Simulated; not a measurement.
# YCd3, PBE with spin-orbit coupling: a self-consistent calculation at fixed positions

Program: an electronic-structure code (development build), plane waves with its own PAW datasets. The cell is a known structure type with other elements put in, then strained and with its atoms displaced. It was generated, and needn't be a real material.

## Input

Lengths are in Å, energies in eV and positions fractional. Keys for the starting density, mixing and convergence are left out.

```yaml
crystal:
  lattice:
    - [4.508857, -0.02984, -0.047569]
    - [-0.02984, 4.61511, 0.133778]
    - [-0.047569, 0.133778, 4.626584]
  atoms:
    - { symbol: "Y", position: [0.991531, 0.012282, 0.006248] }
    - { symbol: Cd, position: [0.975365, 0.510652, 0.463757] }
    - { symbol: Cd, position: [0.47797, 0.966357, 0.51078] }
    - { symbol: Cd, position: [0.51062, 0.486056, 0.999926] }
kpoints:
  mp_grid: { grid: [4, 4, 4], shift: [0.0, 0.0, 0.5] }
magnetization:
  noncollinear: true
  spin_orbit: true
scf:
  occupations: { method: fermi_dirac, width: 0.0646 }
hamiltonian:
  pseudopotentials: { kind: paw_fr }
  xc: pbe
basis:
  ecutwfc: 420
```

## Result

- Free energy: -28621.7597 eV per cell, -7155.4399 eV per atom (its zero depends on the PAW datasets)
- Energy extrapolated to zero smearing: -28621.7397 eV per cell
- Valence electrons: 71
- k-points at the start of the run: 32
- Spin: spinor wavefunctions, with every site's spin moment under 0.01 μB

Electrons near each atom are the smooth valence density's integral over a sphere (radii in Å: Y 1.40, Cd 1.40). The spheres may overlap, only waves up to 11 Å⁻¹ are summed, and the values aren't ionic charges.

| Atom | Electrons |
|---|---|
| Y 1 | 8.84 |
| Cd 2 | 18.77 |
| Cd 3 | 18.76 |
| Cd 4 | 18.77 |

Long-wave Fourier components of the smooth valence density, as the integral over the cell of the density times exp(-iG·r), in electrons:

| h k l | d, Å | Re | Im |
|---|---|---|---|
| 0 0 1 | 4.620 | -8.52 | -2.93 |
| 0 1 0 | 4.609 | -9.29 | 2.55 |
| 1 0 0 | 4.508 | -9.01 | 1.77 |
| 0 1 1 | 3.361 | -8.61 | -1.71 |
| 1 0 -1 | 3.260 | -8.78 | 5.44 |
| 1 -1 0 | 3.243 | -8.38 | -3.55 |
| 1 1 0 | 3.203 | -7.61 | -5.88 |
| 1 0 1 | 3.194 | -7.47 | -3.24 |
| 0 1 -1 | 3.173 | -8.48 | -9.32 |
| 1 -1 -1 | 2.726 | 41.9 | -1.30 |
| 1 1 1 | 2.665 | 40.2 | 7.22 |
| 1 1 -1 | 2.601 | 39.3 | 3.51 |
| 1 -1 1 | 2.588 | 38.8 | 2.08 |
| 0 0 2 | 2.310 | 34.9 | 3.02 |

This state isn't known to be the ground state.
